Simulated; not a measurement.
# Ru2Sn8Mg2, r2SCAN: a self-consistent calculation at fixed positions

Program: an electronic-structure code (development build), plane waves with its own PAW datasets. The cell matches entry 1534610 of the Crystallography Open Database, at 0.988 times its volume per atom.

## Input

Lengths are in Å, energies in eV and positions fractional. Keys for the starting density, mixing and convergence are left out.

```yaml
crystal:
  lattice:
    - [0.0, 6.719891, 0.0]
    - [6.719891, 0.0, 0.0]
    - [3.359945, 3.359945, -5.568038]
  atoms:
    - { symbol: Ru, position: [0.25, 0.25, 0.5] }
    - { symbol: Ru, position: [0.75, 0.75, 0.5] }
    - { symbol: Sn, position: [0.70555, 0.51527, 0.27918] }
    - { symbol: Sn, position: [0.51527, 0.01527, 0.27918] }
    - { symbol: Sn, position: [0.01527, 0.20555, 0.27918] }
    - { symbol: Sn, position: [0.20555, 0.70555, 0.27918] }
    - { symbol: Sn, position: [0.79445, 0.29445, 0.72082] }
    - { symbol: Sn, position: [0.98473, 0.79445, 0.72082] }
    - { symbol: Sn, position: [0.48473, 0.98473, 0.72082] }
    - { symbol: Sn, position: [0.29445, 0.48473, 0.72082] }
    - { symbol: Mg, position: [0.0, 0.0, 0.0] }
    - { symbol: Mg, position: [0.5, 0.5, 0.0] }
kpoints:
  mp_grid: { grid: [3, 3, 3], shift: [0.0, 0.0, 0.0] }
magnetization:
  spin_polarized: false
scf:
  occupations: { method: fermi_dirac }
  lower_state_search: "off"
hamiltonian:
  pseudopotentials: { kind: paw }
  xc: r2scan
basis:
  ecutwfc: 500
```

## Result

- Free energy: -63945.5162 eV per cell, -5328.7930 eV per atom (its zero depends on the PAW datasets)
- Energy extrapolated to zero smearing: -63945.4844 eV per cell
- Valence electrons: 164
- k-points at the start of the run: 6
- Spin: not polarised

Electrons near each atom are the smooth valence density's integral over a sphere (radii in Å: Ru 1.40, Sn 1.40, Mg 1.40). The spheres may overlap, only waves up to 11 Å⁻¹ are summed, and the values aren't ionic charges.

| Atom | Electrons |
|---|---|
| Ru 1 | 15.22 |
| Ru 2 | 15.22 |
| Sn 3 | 12.33 |
| Sn 4 | 12.33 |
| Sn 5 | 12.33 |
| Sn 6 | 12.33 |
| Sn 7 | 12.33 |
| Sn 8 | 12.33 |
| Sn 9 | 12.33 |
| Sn 10 | 12.33 |
| Mg 11 | 9.08 |
| Mg 12 | 9.08 |

Long-wave Fourier components of the smooth valence density, as the integral over the cell of the density times exp(-iG·r), in electrons:

| h k l | d, Å | Re | Im |
|---|---|---|---|
| 0 0 1 | 5.568 | -27.0 | 0.00 |
| 1 1 1 | 4.752 | 15.1 | 0.00 |
| 1 -1 0 | 4.752 | 15.1 | 0.00 |
| 1 1 0 | 3.614 | -2.92 | 0.00 |
| 1 1 2 | 3.614 | -2.92 | 0.00 |
| 1 -1 1 | 3.614 | -2.92 | 0.00 |
| 1 -1 -1 | 3.614 | -2.92 | 0.00 |
| 0 2 1 | 3.360 | 10.2 | 0.00 |
| 2 0 1 | 3.360 | 10.2 | 0.00 |
| 1 2 1 | 2.901 | 31.2 | 0.00 |
| 1 2 2 | 2.901 | 31.2 | 0.00 |
| 1 -2 0 | 2.901 | -31.2 | 0.00 |
| 1 -2 -1 | 2.901 | -31.2 | 0.00 |
| 2 1 1 | 2.901 | -31.2 | 0.00 |

This state isn't known to be the ground state.
